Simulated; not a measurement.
# HoYb7In4Sn8, LDA: a self-consistent calculation at fixed positions

Program: an electronic-structure code (development build), plane waves with its own PAW datasets. The cell is a crystal's, with a point defect. It was generated, and needn't be a real material.

## Input

Lengths are in Å, energies in eV and positions fractional. Keys for the starting density, mixing and convergence are left out.

```yaml
crystal:
  lattice:
    - [7.971026, 0.086341, -0.112842]
    - [0.018895, 7.816664, 4.473565]
    - [-0.153788, -7.868325, 4.559996]
  atoms:
    - { symbol: Ho, position: [0.183244, 0.09333, 0.409] }
    - { symbol: Yb, position: [0.193824, 0.594718, 0.907104] }
    - { symbol: Yb, position: [0.299993, 0.348946, 0.154409] }
    - { symbol: Yb, position: [0.337771, 0.842446, 0.681653] }
    - { symbol: Yb, position: [0.790436, 0.415381, 0.079753] }
    - { symbol: Yb, position: [0.829201, 0.908108, 0.573205] }
    - { symbol: Yb, position: [0.660305, 0.138296, 0.313206] }
    - { symbol: Yb, position: [0.642854, 0.653899, 0.836879] }
    - { symbol: In, position: [0.003975, 0.013968, 0.024969] }
    - { symbol: In, position: [0.020702, 0.475635, 0.478729] }
    - { symbol: In, position: [0.485995, 0.733127, 0.256377] }
    - { symbol: In, position: [0.497674, 0.260986, 0.769819] }
    - { symbol: Sn, position: [0.388601, 0.953606, 0.064901] }
    - { symbol: Sn, position: [0.376103, 0.436839, 0.55016] }
    - { symbol: Sn, position: [0.126527, 0.695069, 0.319054] }
    - { symbol: Sn, position: [0.132055, 0.199524, 0.834693] }
    - { symbol: Sn, position: [0.630779, 0.576007, 0.450975] }
    - { symbol: Sn, position: [0.647213, 0.068651, 0.940593] }
    - { symbol: Sn, position: [0.886573, 0.793273, 0.184821] }
    - { symbol: Sn, position: [0.874014, 0.313403, 0.704494] }
kpoints:
  mp_grid: { grid: [3, 3, 3], shift: [0.5, 0.0, 0.0] }
magnetization:
  spin_polarized: false
scf:
  occupations: { method: fermi_dirac }
  lower_state_search: "off"
hamiltonian:
  pseudopotentials: { kind: paw }
  xc: lda
basis:
  ecutwfc: 420
```

## Result

- Free energy: -174897.0315 eV per cell, -8744.8516 eV per atom (its zero depends on the PAW datasets)
- Energy extrapolated to zero smearing: -174896.2893 eV per cell
- Valence electrons: 353
- k-points at the start of the run: 14
- Spin: not polarised

Electrons near each atom are the smooth valence density's integral over a sphere (radii in Å: Ho 1.40, Yb 1.40, In 1.40, Sn 1.40). The spheres may overlap, only waves up to 11 Å⁻¹ are summed, and the values aren't ionic charges.

| Atom | Electrons |
|---|---|
| Ho 1 | 18.90 |
| Yb 2 | 21.99 |
| Yb 3 | 22.07 |
| Yb 4 | 22.02 |
| Yb 5 | 22.05 |
| Yb 6 | 22.01 |
| Yb 7 | 22.01 |
| Yb 8 | 22.02 |
| In 9 | 11.42 |
| In 10 | 11.41 |
| In 11 | 11.44 |
| In 12 | 11.43 |
| Sn 13 | 12.45 |
| Sn 14 | 12.43 |
| Sn 15 | 12.45 |
| Sn 16 | 12.41 |
| Sn 17 | 12.39 |
| Sn 18 | 12.42 |
| Sn 19 | 12.43 |
| Sn 20 | 12.35 |

Long-wave Fourier components of the smooth valence density, as its integral over the cell times exp(-iG·r), in electrons:

| h k l | d, Å | Re | Im |
|---|---|---|---|
| 1 0 0 | 7.967 | -11.7 | -3.11 |
| 0 0 1 | 7.862 | 11.1 | -2.49 |
| 0 1 -1 | 7.841 | -0.21 | -5.14 |
| 0 1 0 | 7.789 | -5.06 | 1.32 |
| 1 0 -1 | 5.700 | -6.66 | 5.67 |
| 1 1 -1 | 5.650 | -34.7 | -12.6 |
| 1 -1 0 | 5.610 | 2.23 | 10.7 |
| 1 1 0 | 5.531 | 2.98 | 1.15 |
| 1 -1 1 | 5.529 | -39.3 | -3.47 |
| 1 0 1 | 5.498 | -2.11 | -7.78 |
| 0 1 -2 | 4.545 | -1.62 | 1.96 |
| 0 1 1 | 4.515 | -29.9 | -12.8 |
| 0 2 -1 | 4.503 | 5.14 | -0.64 |
| 1 1 -2 | 4.006 | -3.71 | 4.59 |

This state isn't known to be the ground state.
